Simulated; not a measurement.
# Bi4Nb2CdS9, PBEsol: a self-consistent calculation at fixed positions

Program: an electronic-structure code (development build), plane waves with its own PAW datasets. The cell is a known structure type with other elements put in, then strained and with its atoms displaced. It was generated, and needn't be a real material.

## Input

Lengths are in Å, energies in eV and positions fractional. Keys for the starting density, mixing and convergence are left out.

```yaml
crystal:
  lattice:
    - [-0.048178, 3.989809, -0.066856]
    - [6.498243, -2.073915, 0.120472]
    - [2.358562, 0.217608, -14.523701]
  atoms:
    - { symbol: Bi, position: [0.764318, 0.485217, 0.86888] }
    - { symbol: Bi, position: [0.22759, 0.471978, 0.120147] }
    - { symbol: Bi, position: [0.338907, 0.680131, 0.570737] }
    - { symbol: Bi, position: [0.647515, 0.307165, 0.431703] }
    - { symbol: Nb, position: [0.043944, 0.090548, 0.685884] }
    - { symbol: Nb, position: [0.947186, 0.909954, 0.328211] }
    - { symbol: Cd, position: [0.02579, 0.97203, 0.002138] }
    - { symbol: S, position: [0.657078, 0.285222, 0.031262] }
    - { symbol: S, position: [0.352677, 0.723555, 0.964831] }
    - { symbol: S, position: [0.084748, 0.214115, 0.837018] }
    - { symbol: S, position: [0.873678, 0.772338, 0.149051] }
    - { symbol: S, position: [0.979037, 0.986388, 0.49696] }
    - { symbol: S, position: [0.766979, 0.409496, 0.612804] }
    - { symbol: S, position: [0.322986, 0.590559, 0.383975] }
    - { symbol: S, position: [0.393007, 0.820058, 0.715364] }
    - { symbol: S, position: [0.625657, 0.197952, 0.263084] }
kpoints:
  mp_grid: { grid: [5, 3, 2], shift: [0.5, 0.0, 0.5] }
magnetization:
  spin_polarized: false
scf:
  occupations: { method: fermi_dirac, width: 0.0153 }
  lower_state_search: "off"
hamiltonian:
  pseudopotentials: { kind: paw }
  xc: pbesol
basis:
  ecutwfc: 420
```

## Result

- Free energy: -74110.1450 eV per cell, -4631.8841 eV per atom (its zero depends on the PAW datasets)
- Energy extrapolated to zero smearing: -74110.1393 eV per cell
- Valence electrons: 160
- k-points at the start of the run: 15
- Spin: not polarised

Electrons near each atom are the smooth valence density's integral over a sphere (radii in Å: Bi 1.40, Nb 1.40, Cd 1.40, S 1.32). The spheres may overlap, only waves up to 11 Å⁻¹ are summed, and the values aren't ionic charges.

| Atom | Electrons |
|---|---|
| Bi 1 | 12.70 |
| Bi 2 | 12.67 |
| Bi 3 | 12.89 |
| Bi 4 | 12.68 |
| Nb 5 | 11.06 |
| Nb 6 | 10.94 |
| Cd 7 | 18.78 |
| S 8 | 5.33 |
| S 9 | 5.30 |
| S 10 | 5.32 |
| S 11 | 5.28 |
| S 12 | 5.27 |
| S 13 | 5.35 |
| S 14 | 5.27 |
| S 15 | 5.36 |
| S 16 | 5.20 |

Long-wave Fourier components of the smooth valence density, as its integral over the cell times exp(-iG·r), in electrons:

| h k l | d, Å | Re | Im |
|---|---|---|---|
| 0 0 1 | 14.548 | 4.43 | 1.22 |
| 0 0 2 | 7.274 | 23.1 | -0.77 |
| 0 1 0 | 6.402 | 1.70 | -0.19 |
| 0 1 1 | 6.208 | 1.71 | 0.03 |
| 0 1 -1 | 5.565 | 0.63 | 0.45 |
| 0 1 2 | 5.202 | 8.07 | 5.84 |
| 0 0 3 | 4.849 | 16.6 | -4.91 |
| 0 1 -2 | 4.489 | -9.44 | 3.52 |
| 0 1 3 | 4.174 | 23.7 | 3.90 |
| 1 -1 0 | 3.839 | 13.6 | -2.93 |
| 1 0 0 | 3.776 | 20.7 | -0.43 |
| 1 0 1 | 3.723 | 19.4 | -0.98 |
| 1 -1 -1 | 3.723 | 14.6 | -2.26 |
| 1 -1 1 | 3.701 | 12.2 | -8.29 |

This state isn't known to be the ground state.
